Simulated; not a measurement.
# CoP, r2SCAN: a self-consistent calculation at fixed positions

Program: an electronic-structure code (development build), plane waves with its own PAW datasets. The cell is a known structure type with other elements put in, at an estimated volume. It was generated, and needn't be a real material.

## Input

Lengths are in Å, energies in eV and positions fractional. Keys for the starting density, mixing and convergence are left out.

```yaml
crystal:
  lattice:
    - [0.0, 2.51512587, 2.51512587]
    - [2.51512587, 0.0, 2.51512587]
    - [2.51512587, 2.51512587, 0.0]
  atoms:
    - { symbol: Co, position: [0.0, 0.0, 0.0], spin: 4.0 }
    - { symbol: P, position: [0.5, 0.5, 0.5] }
kpoints:
  mp_grid: { grid: [6, 6, 6], shift: [0.0, 0.0, 0.0] }
magnetization:
  spin_polarized: true
scf:
  occupations: { method: fermi_dirac }
hamiltonian:
  pseudopotentials: { kind: paw }
  xc: r2scan
basis:
  ecutwfc: 500
```

## Result

- Free energy: -5890.1092 eV per cell, -2945.0546 eV per atom (its zero depends on the PAW datasets)
- Energy extrapolated to zero smearing: -5890.0923 eV per cell
- Valence electrons: 22
- k-points at the start of the run: 112 (the crystal's symmetry wasn't imposed)
- Spin: collinear
- Total spin moment of the cell: about 1.9 μB

Electrons near each atom are the smooth valence density's integral over a sphere (radii in Å: Co 1.39, P 1.39). The spheres may overlap, only waves up to 11 Å⁻¹ are summed, and the values aren't ionic charges. The spin moments are the program's own, from other spheres that don't overlap.

| Atom | Electrons | Spin moment, μB |
|---|---|---|
| Co 1 | 16.38 | 1.93 |
| P 2 | 4.49 | -0.06 |

Long-wave Fourier components of the smooth valence density, as its integral over the cell times exp(-iG·r), in electrons:

| h k l | d, Å | Re | Im |
|---|---|---|---|
| 0 0 1 | 2.904 | 10.7 | 0.00 |
| 0 1 0 | 2.904 | 10.7 | 0.00 |
| 1 0 0 | 2.904 | 10.7 | 0.00 |
| 1 1 1 | 2.904 | 10.7 | 0.00 |
| 0 1 1 | 2.515 | 12.3 | 0.00 |
| 1 0 1 | 2.515 | 12.3 | 0.00 |
| 1 1 0 | 2.515 | 12.3 | 0.00 |
| 0 1 -1 | 1.778 | 8.67 | 0.00 |
| 1 0 -1 | 1.778 | 8.58 | 0.00 |
| 1 1 2 | 1.778 | 8.58 | 0.00 |
| 1 2 1 | 1.778 | 8.67 | 0.00 |
| 1 -1 0 | 1.778 | 8.67 | 0.00 |
| 2 1 1 | 1.778 | 8.58 | 0.00 |
| 0 1 2 | 1.517 | 7.35 | 0.00 |

This state isn't known to be the ground state.
